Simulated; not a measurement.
# H2Sc, a composed functional: a self-consistent calculation at fixed positions

Program: an electronic-structure code (development build), plane waves with its own PAW datasets. The cell is a known structure type with other elements put in, at an estimated volume. It was generated, and needn't be a real material.

## Input

Lengths are in Å, energies in eV and positions fractional. Keys for the starting density, mixing and convergence are left out.

```yaml
crystal:
  lattice:
    - [0.0, 2.539773, 2.539773]
    - [2.539773, 0.0, 2.539773]
    - [2.539773, 2.539773, 0.0]
  atoms:
    - { symbol: H, position: [0.25, 0.25, 0.25] }
    - { symbol: H, position: [0.75, 0.75, 0.75] }
    - { symbol: Sc, position: [0.0, 0.0, 0.0] }
kpoints:
  mp_grid: { grid: [6, 6, 6], shift: [0.0, 0.0, 0.0] }
magnetization:
  spin_polarized: false
scf:
  occupations: { method: fermi_dirac }
  lower_state_search: "off"
hamiltonian:
  pseudopotentials: { kind: paw }
  xc: { exchange: r2scan, correlation: pbe }
basis:
  ecutwfc: 500
```

## Result

- Free energy: -2174.6668 eV per cell, -724.8889 eV per atom (its zero depends on the PAW datasets)
- Energy extrapolated to zero smearing: -2174.6533 eV per cell
- Valence electrons: 13
- k-points at the start of the run: 16
- Spin: not polarised

Electrons near each atom are the smooth valence density's integral over a sphere (radii in Å: H 0.66, Sc 1.40). The spheres may overlap, only waves up to 11 Å⁻¹ are summed, and the values aren't ionic charges.

| Atom | Electrons |
|---|---|
| H 1 | 0.67 |
| H 2 | 0.67 |
| Sc 3 | 9.35 |

Long-wave Fourier components of the smooth valence density, as its integral over the cell times exp(-iG·r), in electrons:

| h k l | d, Å | Re | Im |
|---|---|---|---|
| 0 0 1 | 2.933 | 6.10 | 0.00 |
| 0 1 0 | 2.933 | 6.10 | 0.00 |
| 1 0 0 | 2.933 | 6.10 | 0.00 |
| 1 1 1 | 2.933 | 6.10 | 0.00 |
| 0 1 1 | 2.540 | 4.10 | 0.00 |
| 1 0 1 | 2.540 | 4.10 | 0.00 |
| 1 1 0 | 2.540 | 4.10 | 0.00 |
| 1 2 1 | 1.796 | 4.27 | 0.00 |
| 2 1 1 | 1.796 | 4.27 | 0.00 |
| 0 1 -1 | 1.796 | 4.27 | 0.00 |
| 1 0 -1 | 1.796 | 4.27 | 0.00 |
| 1 1 2 | 1.796 | 4.27 | 0.00 |
| 1 -1 0 | 1.796 | 4.27 | 0.00 |
| 0 1 2 | 1.532 | 2.53 | 0.00 |

This state isn't known to be the ground state.
